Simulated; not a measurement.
# Li8Cl7O, LDA: a self-consistent calculation at fixed positions

Program: an electronic-structure code (development build), plane waves with its own PAW datasets. The cell is a crystal's, with a point defect. It was generated, and needn't be a real material.

## Input

Lengths are in Å, energies in eV and positions fractional. Keys for the starting density, mixing and convergence are left out.

```yaml
crystal:
  lattice:
    - [0.0, 5.1835057, 5.1835057]
    - [5.1835057, 0.0, 5.1835057]
    - [5.1835057, 5.1835057, 0.0]
  atoms:
    - { symbol: Li, position: [0.0, 0.0, 0.0] }
    - { symbol: Li, position: [0.0, 0.0, 0.5] }
    - { symbol: Li, position: [0.0, 0.5, 0.0] }
    - { symbol: Li, position: [0.0, 0.5, 0.5] }
    - { symbol: Li, position: [0.5, 0.0, 0.0] }
    - { symbol: Li, position: [0.5, 0.0, 0.5] }
    - { symbol: Li, position: [0.5, 0.5, 0.0] }
    - { symbol: Li, position: [0.5, 0.5, 0.5] }
    - { symbol: Cl, position: [0.25, 0.25, 0.25] }
    - { symbol: Cl, position: [0.25, 0.25, 0.75] }
    - { symbol: Cl, position: [0.25, 0.75, 0.25] }
    - { symbol: Cl, position: [0.25, 0.75, 0.75] }
    - { symbol: Cl, position: [0.75, 0.25, 0.25] }
    - { symbol: Cl, position: [0.75, 0.25, 0.75] }
    - { symbol: Cl, position: [0.75, 0.75, 0.25] }
    - { symbol: O, position: [0.75, 0.75, 0.75], spin: 1.0 }
kpoints:
  mp_grid: { grid: [3, 3, 3], shift: [0.0, 0.0, 0.0] }
magnetization:
  spin_polarized: true
scf:
  occupations: { method: fermi_dirac }
hamiltonian:
  pseudopotentials: { kind: paw }
  xc: lda
basis:
  ecutwfc: 420
```

## Result

- Free energy: -9500.6639 eV per cell, -593.7915 eV per atom (its zero depends on the PAW datasets)
- Energy extrapolated to zero smearing: -9500.5830 eV per cell
- Valence electrons: 79
- k-points at the start of the run: 4
- Spin: collinear
- Total spin moment of the cell: about 1.0 μB

Electrons near each atom are the smooth valence density's integral over a sphere (radii in Å: Li 1.40, Cl 1.28, O 0.95). The spheres may overlap, only waves up to 11 Å⁻¹ are summed, and the values aren't ionic charges. The spin moments are the program's own, from other spheres that don't overlap.

| Atom | Electrons | Spin moment, μB |
|---|---|---|
| Li 1 | 2.61 | 0.00 |
| Li 2 | 2.56 | 0.00 |
| Li 3 | 2.56 | 0.00 |
| Li 4 | 2.56 | 0.00 |
| Li 5 | 2.56 | 0.00 |
| Li 6 | 2.56 | 0.00 |
| Li 7 | 2.56 | 0.00 |
| Li 8 | 2.61 | 0.00 |
| Cl 9 | 6.22 | 0.00 |
| Cl 10 | 6.21 | 0.01 |
| Cl 11 | 6.21 | 0.01 |
| Cl 12 | 6.21 | 0.01 |
| Cl 13 | 6.21 | 0.01 |
| Cl 14 | 6.21 | 0.01 |
| Cl 15 | 6.21 | 0.01 |
| O 16 | 5.29 | 0.88 |

Long-wave Fourier components of the smooth valence density, as its integral over the cell times exp(-iG·r), in electrons:

| h k l | d, Å | Re | Im |
|---|---|---|---|
| 0 0 1 | 5.985 | 0.00 | -0.28 |
| 0 1 0 | 5.985 | 0.00 | -0.28 |
| 1 0 0 | 5.985 | 0.00 | -0.28 |
| 1 1 1 | 5.985 | 0.00 | 0.28 |
| 0 1 1 | 5.184 | 0.08 | 0.00 |
| 1 0 1 | 5.184 | 0.08 | 0.00 |
| 1 1 0 | 5.184 | 0.08 | 0.00 |
| 0 1 -1 | 3.665 | 0.51 | 0.00 |
| 1 0 -1 | 3.665 | 0.51 | 0.00 |
| 1 1 2 | 3.665 | 0.51 | 0.00 |
| 1 2 1 | 3.665 | 0.51 | 0.00 |
| 1 -1 0 | 3.665 | 0.51 | 0.00 |
| 2 1 1 | 3.665 | 0.51 | 0.00 |
| 0 1 2 | 3.126 | 0.00 | -0.81 |

This state isn't known to be the ground state.
